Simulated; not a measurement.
# CrO2H, a composed functional: a self-consistent calculation at fixed positions

Program: an electronic-structure code (development build), plane waves with its own PAW datasets. The cell matches entry 9012135 of the Crystallography Open Database, at 0.981 times its volume per atom.

## Input

Lengths are in Å, energies in eV and positions fractional. Keys for the starting density, mixing and convergence are left out.

```yaml
crystal:
  lattice:
    - [2.959657, 0.0, 0.0]
    - [-1.479828, 2.563138, 0.0]
    - [-1.479828, 0.854376, 4.427732]
  atoms:
    - { symbol: Cr, position: [0.0, 0.0, 0.0], spin: 3.0 }
    - { symbol: O, position: [0.6075, 0.3925, 0.8225] }
    - { symbol: O, position: [0.4246, 0.5754, 0.2738] }
    - { symbol: H, position: [0.4903, 0.5097, 0.4709] }
kpoints:
  mp_grid: { grid: [4, 4, 2], shift: [0, 0, 0] }
magnetization:
  spin_polarized: true
scf:
  occupations: { method: fermi_dirac }
hamiltonian:
  pseudopotentials: { kind: paw }
  xc: { exchange: pbesol, correlation: pbesol, exx: { coeff: 0.152 } }
basis:
  ecutwfc: 420
```

## Result

The hybrid ran on the mesh above. Its free energy and density were then corrected to a 7×7×4 mesh, by adding the change that a PBEsol run showed between the two meshes.

- Free energy: -4494.5023 eV per cell, -1123.6256 eV per atom (its zero depends on the PAW datasets)
- Valence electrons: 27
- k-points at the start of the run: 14
- Spin: collinear
- Total spin moment of the cell: about 3.0 μB

Electrons near each atom are the smooth valence density's integral over a sphere (radii in Å: Cr 1.40, O 0.95, H 0.66). The spheres may overlap, only waves up to 11 Å⁻¹ are summed, and the values aren't ionic charges. The spin moments are the program's own, from other spheres that don't overlap.

| Atom | Electrons | Spin moment, μB |
|---|---|---|
| Cr 1 | 14.30 | 2.34 |
| O 2 | 5.86 | 0.02 |
| O 3 | 6.00 | 0.01 |
| H 4 | 1.36 | 0.00 |

Long-wave Fourier components of the smooth valence density, as the integral over the cell of the density times exp(-iG·r), in electrons:

| h k l | d, Å | Re | Im |
|---|---|---|---|
| 0 0 1 | 4.428 | 12.1 | -0.65 |
| 1 0 0 | 2.517 | 1.16 | 0.66 |
| 1 -1 -1 | 2.517 | 1.16 | -0.66 |
| 0 1 0 | 2.517 | 1.16 | -0.66 |
| 1 0 -1 | 2.391 | 11.3 | 0.58 |
| 0 1 1 | 2.391 | 11.3 | -0.58 |
| 1 -1 0 | 2.391 | 11.3 | -0.58 |
| 0 0 2 | 2.214 | 2.20 | 3.94 |
| 1 0 1 | 2.029 | 3.28 | 1.76 |
| 1 -1 -2 | 2.029 | 3.28 | -1.76 |
| 0 1 -1 | 2.029 | 3.28 | -1.76 |
| 1 0 -2 | 1.845 | 10.3 | 2.65 |
| 0 1 2 | 1.845 | 10.3 | -2.65 |
| 1 -1 1 | 1.845 | 10.3 | -2.65 |

This state isn't known to be the ground state. The atoms' spin moments are those before the correction to the finer mesh. A hybrid can settle in a wrong state on a partly filled d or f shell, so these values are doubtful.
